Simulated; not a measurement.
# CoLiO6Ag3, a composed functional: a self-consistent calculation at fixed positions

Program: an electronic-structure code (development build), plane waves with its own PAW datasets. The cell is a crystal's, with a point defect. It was generated, and needn't be a real material.

## Input

Lengths are in Å, energies in eV and positions fractional. Keys for the starting density, mixing and convergence are left out.

```yaml
crystal:
  lattice:
    - [2.515746, 4.504215, 0.010365]
    - [2.61584, -4.562047, -0.002375]
    - [1.737315, -0.028387, -6.214775]
  atoms:
    - { symbol: Co, position: [0.306185, 0.666228, 0.021221] }
    - { symbol: Li, position: [0.959117, 0.005029, 0.009739] }
    - { symbol: O, position: [0.402923, 0.367527, 0.816061] }
    - { symbol: O, position: [0.580394, 0.582632, 0.181662] }
    - { symbol: O, position: [0.715622, 0.045257, 0.815349] }
    - { symbol: O, position: [0.951774, 0.321077, 0.147298] }
    - { symbol: O, position: [0.251743, 0.917009, 0.161684] }
    - { symbol: O, position: [0.097602, 0.764573, 0.84762] }
    - { symbol: Ag, position: [0.863025, 0.185634, 0.480551] }
    - { symbol: Ag, position: [0.230194, 0.85921, 0.472596] }
    - { symbol: Ag, position: [0.469893, 0.508178, 0.47396] }
kpoints:
  mp_grid: { grid: [4, 4, 3], shift: [0.0, 0.0, 0.0] }
magnetization:
  spin_polarized: false
scf:
  occupations: { method: tetrahedron }
  lower_state_search: "off"
hamiltonian:
  pseudopotentials: { kind: paw }
  xc: { exchange: { rpbe: 0.48, b88: 0.52 }, correlation: pbe }
basis:
  ecutwfc: 420
```

## Result

- Free energy: -31548.5510 eV per cell, -2868.0501 eV per atom (its zero depends on the PAW datasets)
- Valence electrons: 113
- k-points at the start of the run: 26
- Spin: not polarised

Electrons near each atom are the smooth valence density's integral over a sphere (radii in Å: Co 1.39, Li 1.40, O 0.95, Ag 1.40). The spheres may overlap, only waves up to 11 Å⁻¹ are summed, and the values aren't ionic charges.

| Atom | Electrons |
|---|---|
| Co 1 | 17.61 |
| Li 2 | 3.57 |
| O 3 | 5.33 |
| O 4 | 5.58 |
| O 5 | 5.43 |
| O 6 | 5.55 |
| O 7 | 5.55 |
| O 8 | 5.42 |
| Ag 9 | 18.10 |
| Ag 10 | 18.09 |
| Ag 11 | 18.41 |

Long-wave Fourier components of the smooth valence density, as its integral over the cell times exp(-iG·r), in electrons:

| h k l | d, Å | Re | Im |
|---|---|---|---|
| 0 0 1 | 6.218 | -15.9 | -9.38 |
| 1 -1 0 | 4.532 | -10.5 | 16.4 |
| 0 1 0 | 4.378 | -4.78 | 11.1 |
| 1 0 0 | 4.303 | -6.69 | -21.2 |
| 0 1 1 | 4.065 | -1.79 | 18.4 |
| 1 0 1 | 3.998 | -2.12 | -7.59 |
| 1 -1 -1 | 3.667 | -7.52 | 1.95 |
| 1 -1 1 | 3.658 | -4.31 | 5.47 |
| 0 1 -1 | 3.235 | -7.98 | 8.32 |
| 1 0 -1 | 3.208 | 4.69 | -7.47 |
| 0 0 2 | 3.109 | 37.0 | 7.12 |
| 0 1 2 | 2.880 | -2.17 | 12.6 |
| 1 0 2 | 2.853 | -1.63 | -16.7 |
| 1 -2 0 | 2.602 | -36.6 | -0.31 |

This state isn't known to be the ground state.
